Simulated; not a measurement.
# Yb4Ge4Ir2, PBE +U: a self-consistent calculation at fixed positions

Program: an electronic-structure code (development build), plane waves with its own PAW datasets. The cell matches entry 1537049 of the Crystallography Open Database, at 0.965 times its volume per atom.

## Input

Lengths are in Å, energies in eV and positions fractional. Keys for the starting density, mixing and convergence are left out.

```yaml
crystal:
  lattice:
    - [5.07501059, 2.08909987, 0.0]
    - [5.07501059, -2.08909987, 0.0]
    - [4.47666235, 0.0, -8.92411287]
  atoms:
    - { symbol: Yb, position: [0.189, 0.189, 0.88426] }
    - { symbol: Yb, position: [0.811, 0.811, 0.11574] }
    - { symbol: Ge, position: [0.35428, 0.35428, 0.554] }
    - { symbol: Ge, position: [0.64572, 0.64572, 0.446] }
    - { symbol: Ge, position: [0.4773, 0.4773, 0.8857] }
    - { symbol: Ge, position: [0.5227, 0.5227, 0.1143] }
    - { symbol: Ir, position: [0.27258, 0.27258, 0.33683] }
    - { symbol: Ir, position: [0.72742, 0.72742, 0.66317] }
    - { symbol: Yb, position: [0.00833, 0.00833, 0.67031] }
    - { symbol: Yb, position: [0.99167, 0.99167, 0.32969] }
kpoints:
  mp_grid: { grid: [5, 5, 2], shift: [0.0, 0.0, 0.0] }
magnetization:
  spin_polarized: true
scf:
  occupations: { method: fermi_dirac }
hamiltonian:
  pseudopotentials: { kind: paw }
  xc: pbe
  hubbard:
    projectors: all-electron-ortho-atomic
    sites: [{ species: Yb, l: f, u_eff: 3.14 }]
basis:
  ecutwfc: 420
```

## Result

- Free energy: -96235.5950 eV per cell, -9623.5595 eV per atom (its zero depends on the PAW datasets)
- Energy extrapolated to zero smearing: -96235.4581 eV per cell
- Valence electrons: 186
- k-points at the start of the run: 26 (the crystal's symmetry wasn't imposed)
- Spin: collinear, with every site's spin moment under 0.01 μB

Electrons near each atom are the smooth valence density's integral over a sphere (radii in Å: Yb 1.40, Ge 1.40, Ir 1.40). The spheres may overlap, only waves up to 11 Å⁻¹ are summed, and the values aren't ionic charges.

| Atom | Electrons |
|---|---|
| Yb 1 | 22.23 |
| Yb 2 | 22.23 |
| Ge 3 | 13.36 |
| Ge 4 | 13.36 |
| Ge 5 | 13.25 |
| Ge 6 | 13.25 |
| Ir 7 | 16.24 |
| Ir 8 | 16.24 |
| Yb 9 | 22.27 |
| Yb 10 | 22.27 |

Long-wave Fourier components of the smooth valence density, as its integral over the cell times exp(-iG·r), in electrons:

| h k l | d, Å | Re | Im |
|---|---|---|---|
| 0 0 1 | 8.924 | -9.42 | 0.00 |
| 1 1 1 | 5.064 | 12.7 | 0.00 |
| 1 1 0 | 4.536 | 1.73 | 0.00 |
| 0 0 2 | 4.462 | -7.89 | 0.00 |
| 1 1 2 | 4.283 | 10.2 | 0.00 |
| 1 0 0 | 3.795 | 12.8 | 0.00 |
| 0 1 0 | 3.795 | 12.8 | 0.00 |
| 1 0 1 | 3.755 | 2.48 | 0.00 |
| 0 1 1 | 3.755 | 2.48 | 0.00 |
| 1 1 -1 | 3.465 | -19.2 | 0.00 |
| 1 0 -1 | 3.278 | -20.8 | 0.00 |
| 0 1 -1 | 3.278 | -20.8 | 0.00 |
| 1 1 3 | 3.242 | 18.1 | 0.00 |
| 0 1 2 | 3.203 | 13.8 | 0.00 |

This state isn't known to be the ground state.
